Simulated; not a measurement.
# SnCl2Br2, r2SCAN: a self-consistent calculation at fixed positions

Program: an electronic-structure code (development build), plane waves with its own PAW datasets. The system is an isolated atom, molecule or cluster in a periodic box.

## Input

Lengths are in Å, energies in eV and positions fractional. Keys for the starting density, mixing and convergence are left out.

```yaml
crystal:
  lattice:
    - [12.764842, 0.0, 0.0]
    - [0.0, 12.764842, 0.0]
    - [0.0, 0.0, 12.764842]
  atoms:
    - { symbol: Sn, position: [0.5, 0.5, 0.5] }
    - { symbol: Cl, position: [0.603226047, 0.603226047, 0.603226047] }
    - { symbol: Cl, position: [0.603226047, 0.396773953, 0.396773953] }
    - { symbol: Br, position: [0.380271594, 0.619728406, 0.380271594] }
    - { symbol: Br, position: [0.380271594, 0.380271594, 0.619728406] }
kpoints:
  mp_grid: { grid: [1, 1, 1], shift: [0.0, 0.0, 0.0] }
magnetization:
  spin_polarized: false
scf:
  occupations: { method: methfessel_paxton, width: 0.1718 }
  lower_state_search: "off"
hamiltonian:
  pseudopotentials: { kind: paw }
  xc: r2scan
basis:
  ecutwfc: 500
```

## Result

- Free energy: -13795.5112 eV per cell, -2759.1022 eV per atom (its zero depends on the PAW datasets)
- Energy extrapolated to zero smearing: -13795.5112 eV per cell
- Valence electrons: 42
- k-points at the start of the run: 1
- Spin: not polarised

Electrons near each atom are the smooth valence density's integral over a sphere (radii in Å: Sn 1.40, Cl 1.28, Br 1.40). The spheres may overlap, only waves up to 11 Å⁻¹ are summed, and the values aren't ionic charges.

| Atom | Electrons |
|---|---|
| Sn 1 | 12.19 |
| Cl 2 | 6.22 |
| Cl 3 | 6.22 |
| Br 4 | 5.98 |
| Br 5 | 5.98 |

Long-wave Fourier components of the smooth valence density, as its integral over the cell times exp(-iG·r), in electrons:

| h k l | d, Å | Re | Im |
|---|---|---|---|
| 0 0 1 | 12.765 | -33.8 | 0.00 |
| 0 1 0 | 12.765 | -33.8 | 0.00 |
| 1 0 0 | 12.765 | -33.8 | -1.02 |
| 0 1 1 | 9.026 | 29.0 | 0.00 |
| 0 1 -1 | 9.026 | 26.6 | 0.00 |
| 1 0 1 | 9.026 | 27.8 | 0.13 |
| 1 0 -1 | 9.026 | 27.8 | 0.13 |
| 1 1 0 | 9.026 | 27.8 | 0.13 |
| 1 -1 0 | 9.026 | 27.8 | 0.13 |
| 1 1 1 | 7.370 | -23.8 | -6.21 |
| 1 1 -1 | 7.370 | -22.8 | 6.92 |
| 1 -1 1 | 7.370 | -22.8 | 6.92 |
| 1 -1 -1 | 7.370 | -23.8 | -6.21 |
| 0 0 2 | 6.382 | 15.9 | 0.00 |

This state isn't known to be the ground state.
